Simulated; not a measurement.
# YBaFe2O5, LDA: a self-consistent calculation at fixed positions

Program: an electronic-structure code (development build), plane waves with its own PAW datasets. The cell matches entry 4313212 of the Crystallography Open Database, at 0.992 times its volume per atom.

## Input

Lengths are in Å, energies in eV and positions fractional. Keys for the starting density, mixing and convergence are left out.

```yaml
crystal:
  lattice:
    - [3.92300477, 0.0, 0.0]
    - [0.0, 3.90319666, 0.0]
    - [0.0, 0.0, 7.54539692]
  atoms:
    - { symbol: "Y", position: [0.0, 0.0, 0.5] }
    - { symbol: Ba, position: [0.0, 0.0, 0.0] }
    - { symbol: Fe, position: [0.5, 0.5, 0.26399] }
    - { symbol: Fe, position: [0.5, 0.5, 0.73601] }
    - { symbol: O, position: [0.5, 0.5, 0.0] }
    - { symbol: O, position: [0.5, 0.0, 0.3137] }
    - { symbol: O, position: [0.5, 0.0, 0.6863] }
    - { symbol: O, position: [0.0, 0.5, 0.3127] }
    - { symbol: O, position: [0.0, 0.5, 0.6873] }
kpoints:
  mp_grid: { grid: [5, 5, 3], shift: [0.5, 0.0, 0.5] }
magnetization:
  spin_polarized: false
scf:
  occupations: { method: fermi_dirac }
  lower_state_search: "off"
hamiltonian:
  pseudopotentials: { kind: paw }
  xc: lda
basis:
  ecutwfc: 420
```

## Result

- Free energy: -21147.7221 eV per cell, -2349.7469 eV per atom (its zero depends on the PAW datasets)
- Energy extrapolated to zero smearing: -21147.5292 eV per cell
- Valence electrons: 83
- k-points at the start of the run: 18
- Spin: not polarised

Electrons near each atom are the smooth valence density's integral over a sphere (radii in Å: Y 1.40, Ba 1.40, Fe 1.40, O 0.95). The spheres may overlap, only waves up to 11 Å⁻¹ are summed, and the values aren't ionic charges.

| Atom | Electrons |
|---|---|
| Y 1 | 8.90 |
| Ba 2 | 7.37 |
| Fe 3 | 16.14 |
| Fe 4 | 16.14 |
| O 5 | 5.59 |
| O 6 | 5.63 |
| O 7 | 5.63 |
| O 8 | 5.63 |
| O 9 | 5.63 |

Long-wave Fourier components of the smooth valence density, as the integral over the cell of the density times exp(-iG·r), in electrons:

| h k l | d, Å | Re | Im |
|---|---|---|---|
| 0 0 1 | 7.545 | -7.05 | 0.00 |
| 1 0 0 | 3.923 | -18.9 | 0.00 |
| 0 1 0 | 3.903 | -18.9 | 0.00 |
| 0 0 2 | 3.773 | -22.5 | 0.00 |
| 1 0 1 | 3.481 | -4.44 | 0.00 |
| 1 0 -1 | 3.481 | -4.44 | 0.00 |
| 0 1 1 | 3.467 | -4.55 | 0.00 |
| 0 1 -1 | 3.467 | -4.55 | 0.00 |
| 1 1 0 | 2.767 | 16.6 | 0.00 |
| 1 -1 0 | 2.767 | 16.6 | 0.00 |
| 1 0 2 | 2.719 | 24.3 | 0.00 |
| 1 0 -2 | 2.719 | 24.3 | 0.00 |
| 0 1 2 | 2.713 | 24.4 | 0.00 |
| 0 1 -2 | 2.713 | 24.4 | 0.00 |

This state isn't known to be the ground state. Spin polarisation was switched off, and a magnetic state may lie much lower.
